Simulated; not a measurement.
# NaK2ReO6, r2SCAN: a self-consistent calculation at fixed positions

Program: an electronic-structure code (development build), plane waves with its own PAW datasets. The cell is a known structure type with other elements put in, at an estimated volume. It was generated, and needn't be a real material.

## Input

Lengths are in Å, energies in eV and positions fractional. Keys for the starting density, mixing and convergence are left out.

```yaml
crystal:
  lattice:
    - [0.0, 4.160494, 4.160494]
    - [4.160494, 0.0, 4.160494]
    - [4.160494, 4.160494, 0.0]
  atoms:
    - { symbol: Na, position: [0.5, 0.5, 0.5] }
    - { symbol: K, position: [0.25, 0.25, 0.25] }
    - { symbol: K, position: [0.75, 0.75, 0.75] }
    - { symbol: Re, position: [0.0, 0.0, 0.0] }
    - { symbol: O, position: [0.776, 0.224, 0.224] }
    - { symbol: O, position: [0.224, 0.776, 0.224] }
    - { symbol: O, position: [0.224, 0.776, 0.776] }
    - { symbol: O, position: [0.776, 0.224, 0.776] }
    - { symbol: O, position: [0.224, 0.224, 0.776] }
    - { symbol: O, position: [0.776, 0.776, 0.224] }
kpoints:
  mp_grid: { grid: [4, 4, 4], shift: [0.0, 0.0, 0.0] }
magnetization:
  spin_polarized: false
scf:
  occupations: { method: fermi_dirac }
  lower_state_search: "off"
hamiltonian:
  pseudopotentials: { kind: paw }
  xc: r2scan
basis:
  ecutwfc: 500
```

## Result

- Free energy: -18865.8485 eV per cell, -1886.5848 eV per atom (its zero depends on the PAW datasets)
- Energy extrapolated to zero smearing: -18865.6969 eV per cell
- Valence electrons: 78
- k-points at the start of the run: 8
- Spin: not polarised

Electrons near each atom are the smooth valence density's integral over a sphere (radii in Å: Na 1.40, K 1.40, Re 1.40, O 0.95). The spheres may overlap, only waves up to 11 Å⁻¹ are summed, and the values aren't ionic charges.

| Atom | Electrons |
|---|---|
| Na 1 | 8.54 |
| K 2 | 7.84 |
| K 3 | 7.84 |
| Re 4 | 15.18 |
| O 5 | 5.65 |
| O 6 | 5.65 |
| O 7 | 5.65 |
| O 8 | 5.65 |
| O 9 | 5.65 |
| O 10 | 5.65 |

Long-wave Fourier components of the smooth valence density, as its integral over the cell times exp(-iG·r), in electrons:

| h k l | d, Å | Re | Im |
|---|---|---|---|
| 0 0 1 | 4.804 | 8.68 | 0.00 |
| 0 1 0 | 4.804 | 8.68 | 0.00 |
| 1 0 0 | 4.804 | 8.68 | 0.00 |
| 1 1 1 | 4.804 | 8.68 | 0.00 |
| 0 1 1 | 4.160 | 16.0 | 0.00 |
| 1 0 1 | 4.160 | 16.0 | 0.00 |
| 1 1 0 | 4.160 | 16.0 | 0.00 |
| 0 1 -1 | 2.942 | 16.4 | 0.00 |
| 1 0 -1 | 2.942 | 16.4 | 0.00 |
| 1 1 2 | 2.942 | 16.4 | 0.00 |
| 1 2 1 | 2.942 | 16.4 | 0.00 |
| 1 -1 0 | 2.942 | 16.4 | 0.00 |
| 2 1 1 | 2.942 | 16.4 | 0.00 |
| 0 1 2 | 2.509 | -0.86 | 0.00 |

This state isn't known to be the ground state.
